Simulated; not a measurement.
# Ni2O2, PBE +U: a self-consistent calculation at fixed positions

Program: an electronic-structure code (development build), plane waves with its own PAW datasets. The cell is a known structure type with other elements put in, at an estimated volume. It was generated, and needn't be a real material.

## Input

Lengths are in Å, energies in eV and positions fractional. Keys for the starting density, mixing and convergence are left out.

```yaml
crystal:
  lattice:
    - [4.20848383, 2.10424192, 2.10424192]
    - [2.10424192, 4.20848383, 2.10424192]
    - [2.10424192, 2.10424192, 4.20848383]
  atoms:
    - { symbol: Ni, position: [0.0, 0.0, 0.0], spin: 2.0 }
    - { symbol: Ni, position: [0.5, 0.5, 0.5], spin: -2.0 }
    - { symbol: O, position: [0.25, 0.25, 0.25] }
    - { symbol: O, position: [0.75, 0.75, 0.75] }
kpoints:
  mp_grid: { grid: [7, 7, 7], shift: [0.0, 0.0, 0.0] }
magnetization:
  spin_polarized: true
scf:
  occupations: { method: gaussian, width: 0.0633 }
hamiltonian:
  pseudopotentials: { kind: paw }
  xc: pbe
  hubbard:
    projectors: all-electron-ortho-atomic
    sites: [{ species: Ni, l: d, u_eff: 5.17 }]
basis:
  ecutwfc: 420
```

## Result

- Free energy: -12809.8951 eV per cell, -3202.4738 eV per atom (its zero depends on the PAW datasets)
- Energy extrapolated to zero smearing: -12809.8951 eV per cell
- Valence electrons: 48
- k-points at the start of the run: 44
- Spin: collinear
- Total spin moment of the cell: about 0.0 μB

Electrons near each atom are the smooth valence density's integral over a sphere (radii in Å: Ni 1.38, O 0.95). The spheres may overlap, only waves up to 11 Å⁻¹ are summed, and the values aren't ionic charges. The spin moments are the program's own, from other spheres that don't overlap.

| Atom | Electrons | Spin moment, μB |
|---|---|---|
| Ni 1 | 17.53 | 1.65 |
| Ni 2 | 17.53 | -1.65 |
| O 3 | 5.70 | 0.00 |
| O 4 | 5.70 | 0.00 |

Long-wave Fourier components of the smooth valence density, as its integral over the cell times exp(-iG·r), in electrons:

| h k l | d, Å | Re | Im |
|---|---|---|---|
| 2 2 2 | 2.430 | 16.5 | 0.00 |
| 0 1 1 | 2.430 | 16.5 | 0.00 |
| 1 0 1 | 2.430 | 16.5 | 0.00 |
| 1 1 0 | 2.430 | 16.5 | 0.00 |
| 1 2 1 | 2.104 | 28.2 | 0.00 |
| 1 1 2 | 2.104 | 28.2 | 0.00 |
| 2 1 1 | 2.104 | 28.2 | 0.00 |
| 2 3 3 | 1.488 | 19.1 | 0.00 |
| 3 2 3 | 1.488 | 19.1 | 0.00 |
| 3 3 2 | 1.488 | 19.1 | 0.00 |
| 0 1 -1 | 1.488 | 19.1 | 0.00 |
| 1 0 -1 | 1.488 | 19.1 | 0.00 |
| 1 -1 0 | 1.488 | 19.1 | 0.00 |
| 3 3 4 | 1.269 | 10.1 | 0.00 |

This state isn't known to be the ground state.
